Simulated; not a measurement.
# F6PdB2RhCd2As2, r2SCAN: a self-consistent calculation at fixed positions

Program: an electronic-structure code (development build), plane waves with its own PAW datasets. The cell is a stack of two films. It was generated, and needn't be a real material.

## Input

Lengths are in Å, energies in eV and positions fractional. Keys for the starting density, mixing and convergence are left out.

```yaml
crystal:
  lattice:
    - [4.476362, 0.024205, -0.021829]
    - [0.044095, 4.103906, -0.003955]
    - [-0.052817, -0.010341, 10.919754]
  atoms:
    - { symbol: F, position: [0.74117, 0.980701, 0.274161] }
    - { symbol: F, position: [0.18645, 0.980936, 0.27247] }
    - { symbol: F, position: [0.961234, 0.98761, 0.085748] }
    - { symbol: F, position: [0.186687, 0.513184, 0.14838] }
    - { symbol: F, position: [0.965901, 0.495638, 0.335501] }
    - { symbol: F, position: [0.742874, 0.49904, 0.151108] }
    - { symbol: Pd, position: [0.971499, 0.735637, 0.210261] }
    - { symbol: B, position: [0.456713, 0.442837, 0.07159] }
    - { symbol: B, position: [0.467614, 0.037299, 0.350116] }
    - { symbol: Rh, position: [0.80663, 0.860311, 0.527094] }
    - { symbol: Cd, position: [0.791653, 0.365234, 0.799693] }
    - { symbol: Cd, position: [0.311773, 0.852361, 0.800772] }
    - { symbol: As, position: [0.802049, 0.863047, 0.919135] }
    - { symbol: As, position: [0.302042, 0.364352, 0.675036] }
kpoints:
  mp_grid: { grid: [4, 5, 2], shift: [0.5, 0.0, 0.5] }
magnetization:
  spin_polarized: false
scf:
  occupations: { method: gaussian, width: 0.1707 }
  lower_state_search: "off"
hamiltonian:
  pseudopotentials: { kind: paw }
  xc: r2scan
basis:
  ecutwfc: 500
```

## Result

- Free energy: -44803.9398 eV per cell, -3200.2814 eV per atom (its zero depends on the PAW datasets)
- Energy extrapolated to zero smearing: -44803.8807 eV per cell
- Valence electrons: 153
- k-points at the start of the run: 20
- Spin: not polarised

Electrons near each atom are the smooth valence density's integral over a sphere (radii in Å: F 0.96, Pd 1.40, B 1.15, Rh 1.40, Cd 1.40, As 1.40). The spheres may overlap, only waves up to 11 Å⁻¹ are summed, and the values aren't ionic charges.

| Atom | Electrons |
|---|---|
| F 1 | 7.21 |
| F 2 | 7.28 |
| F 3 | 6.97 |
| F 4 | 7.51 |
| F 5 | 6.93 |
| F 6 | 7.27 |
| Pd 7 | 24.90 |
| B 8 | 3.11 |
| B 9 | 3.17 |
| Rh 10 | 15.71 |
| Cd 11 | 19.07 |
| Cd 12 | 19.06 |
| As 13 | 14.41 |
| As 14 | 14.16 |

Long-wave Fourier components of the smooth valence density, as its integral over the cell times exp(-iG·r), in electrons:

| h k l | d, Å | Re | Im |
|---|---|---|---|
| 0 0 1 | 10.919 | 15.4 | 5.29 |
| 0 0 2 | 5.460 | -43.7 | 0.97 |
| 1 0 0 | 4.476 | 29.2 | 18.9 |
| 1 0 -1 | 4.155 | -0.80 | 29.5 |
| 1 0 1 | 4.127 | 12.3 | -21.5 |
| 0 1 0 | 4.104 | 5.97 | 25.5 |
| 0 1 -1 | 3.844 | -16.5 | 7.90 |
| 0 1 1 | 3.839 | 13.7 | 3.62 |
| 0 0 3 | 3.640 | -30.8 | 5.93 |
| 1 0 -2 | 3.478 | 7.42 | 22.9 |
| 1 0 2 | 3.445 | -17.3 | 14.3 |
| 0 1 -2 | 3.283 | 18.1 | -10.4 |
| 0 1 2 | 3.277 | 8.76 | 19.9 |
| 1 1 0 | 3.049 | -4.47 | 16.8 |

This state isn't known to be the ground state.
